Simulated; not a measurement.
# O4Zr2, r2SCAN: a self-consistent calculation at fixed positions

Program: an electronic-structure code (development build), plane waves with its own PAW datasets. The cell matches entry 1525705 of the Crystallography Open Database, at 1.000 times its volume per atom.

## Input

Lengths are in Å, energies in eV and positions fractional. Keys for the starting density, mixing and convergence are left out.

```yaml
crystal:
  lattice:
    - [3.5781, 0.0, 0.0]
    - [0.0, 3.5781, 0.0]
    - [0.0, 0.0, 5.1623]
  atoms:
    - { symbol: O, position: [0.0, 0.5, 0.0484] }
    - { symbol: O, position: [0.0, 0.5, 0.5484] }
    - { symbol: O, position: [0.5, 0.0, 0.4516] }
    - { symbol: O, position: [0.5, 0.0, 0.9516] }
    - { symbol: Zr, position: [0.0, 0.0, 0.0] }
    - { symbol: Zr, position: [0.5, 0.5, 0.5] }
kpoints:
  mp_grid: { grid: [5, 5, 4], shift: [0.5, 0.5, 0.5] }
magnetization:
  spin_polarized: false
scf:
  occupations: { method: fermi_dirac, width: 0.0317 }
  lower_state_search: "off"
hamiltonian:
  pseudopotentials: { kind: paw }
  xc: r2scan
basis:
  ecutwfc: 500
```

## Result

- Free energy: -10666.0884 eV per cell, -1777.6814 eV per atom (its zero depends on the PAW datasets)
- Energy extrapolated to zero smearing: -10666.0884 eV per cell
- Valence electrons: 48
- k-points at the start of the run: 12
- Spin: not polarised

Electrons near each atom are the smooth valence density's integral over a sphere (radii in Å: O 0.95, Zr 1.40). The spheres may overlap, only waves up to 11 Å⁻¹ are summed, and the values aren't ionic charges.

| Atom | Electrons |
|---|---|
| O 1 | 6.06 |
| O 2 | 6.06 |
| O 3 | 6.06 |
| O 4 | 6.06 |
| Zr 5 | 11.99 |
| Zr 6 | 11.99 |

Long-wave Fourier components of the smooth valence density, as its integral over the cell times exp(-iG·r), in electrons:

| h k l | d, Å | Re | Im |
|---|---|---|---|
| 0 1 1 | 2.941 | 11.6 | 0.00 |
| 0 1 -1 | 2.941 | 11.6 | 0.00 |
| 1 0 1 | 2.941 | 11.6 | 0.00 |
| 1 0 -1 | 2.941 | 11.6 | 0.00 |
| 0 0 2 | 2.581 | 23.9 | 0.00 |
| 1 1 0 | 2.530 | -6.77 | 0.00 |
| 1 -1 0 | 2.530 | -6.77 | 0.00 |
| 0 1 2 | 2.093 | 0.00 | 7.62 |
| 0 1 -2 | 2.093 | 0.00 | -7.62 |
| 1 0 2 | 2.093 | 0.00 | -7.62 |
| 1 0 -2 | 2.093 | 0.00 | 7.62 |
| 1 1 2 | 1.807 | -3.53 | 0.00 |
| 1 1 -2 | 1.807 | -3.53 | 0.00 |
| 1 -1 2 | 1.807 | -3.53 | 0.00 |

This state isn't known to be the ground state.
